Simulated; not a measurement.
# In4Au4, a composed functional: a self-consistent calculation at fixed positions

Program: an electronic-structure code (development build), plane waves with its own PAW datasets. The cell is a slab in vacuum. It was generated, and needn't be a real material.

## Input

Lengths are in Å, energies in eV and positions fractional. Keys for the starting density, mixing and convergence are left out.

```yaml
crystal:
  lattice:
    - [4.148976, 0.0, 0.0]
    - [2.159961, 5.567735, 0.0]
    - [0.0, 0.0, 23.46087251]
  atoms:
    - { symbol: In, position: [0.399668, 0.200757, 0.36764704] }
    - { symbol: In, position: [0.392398, 0.197003, 0.54463945] }
    - { symbol: In, position: [0.592762, 0.799567, 0.45927703] }
    - { symbol: In, position: [0.579971, 0.8078, 0.63512212] }
    - { symbol: Au, position: [0.127245, 0.729206, 0.36230537] }
    - { symbol: Au, position: [0.119279, 0.711356, 0.54352803] }
    - { symbol: Au, position: [0.845823, 0.280408, 0.46038418] }
    - { symbol: Au, position: [0.85601, 0.298664, 0.63769463] }
kpoints:
  mp_grid: { grid: [5, 3, 1], shift: [0.0, 0.5, 0.0] }
magnetization:
  spin_polarized: false
scf:
  occupations: { method: cold, width: 0.1477 }
  lower_state_search: "off"
hamiltonian:
  pseudopotentials: { kind: paw }
  xc:
    exchange: { pbe: { weight: 1.0, kappa: 0.982, mu: 0.2336 } }
    correlation: { pbe: { weight: 1.0, beta: 0.0534 } }
efield:
  axis: 3
  dipole_correction: true
basis:
  ecutwfc: 420
```

## Result

- Free energy: -75220.5514 eV per cell, -9402.5689 eV per atom (its zero depends on the PAW datasets)
- Energy extrapolated to zero smearing: -75220.5505 eV per cell
- Valence electrons: 128
- k-points at the start of the run: 8
- Spin: not polarised

Electrons near each atom are the smooth valence density's integral over a sphere (radii in Å: In 1.40, Au 1.40). The spheres may overlap, only waves up to 11 Å⁻¹ are summed, and the values aren't ionic charges.

| Atom | Electrons |
|---|---|
| In 1 | 11.28 |
| In 2 | 11.40 |
| In 3 | 11.38 |
| In 4 | 11.30 |
| Au 5 | 17.68 |
| Au 6 | 17.78 |
| Au 7 | 17.78 |
| Au 8 | 17.69 |

Long-wave Fourier components of the smooth valence density, as its integral over the cell times exp(-iG·r), in electrons:

| h k l | d, Å | Re | Im |
|---|---|---|---|
| 0 0 1 | 23.461 | -103 | 0.90 |
| 0 0 2 | 11.730 | 44.6 | -1.26 |
| 0 0 3 | 7.820 | 7.99 | 1.02 |
| 0 0 4 | 5.865 | -25.8 | -0.59 |
| 0 1 0 | 5.568 | -0.29 | 0.33 |
| 0 1 1 | 5.417 | 6.55 | -1.84 |
| 0 1 -1 | 5.417 | -6.26 | 1.82 |
| 0 1 2 | 5.030 | -5.67 | 1.82 |
| 0 1 -2 | 5.030 | 5.86 | -3.11 |
| 0 0 5 | 4.692 | 8.90 | 0.35 |
| 0 1 3 | 4.536 | -2.99 | -0.61 |
| 0 1 -3 | 4.536 | 2.82 | 2.59 |
| 0 1 4 | 4.038 | 13.5 | -0.71 |
| 0 1 -4 | 4.038 | -14.1 | -0.72 |

This state isn't known to be the ground state.
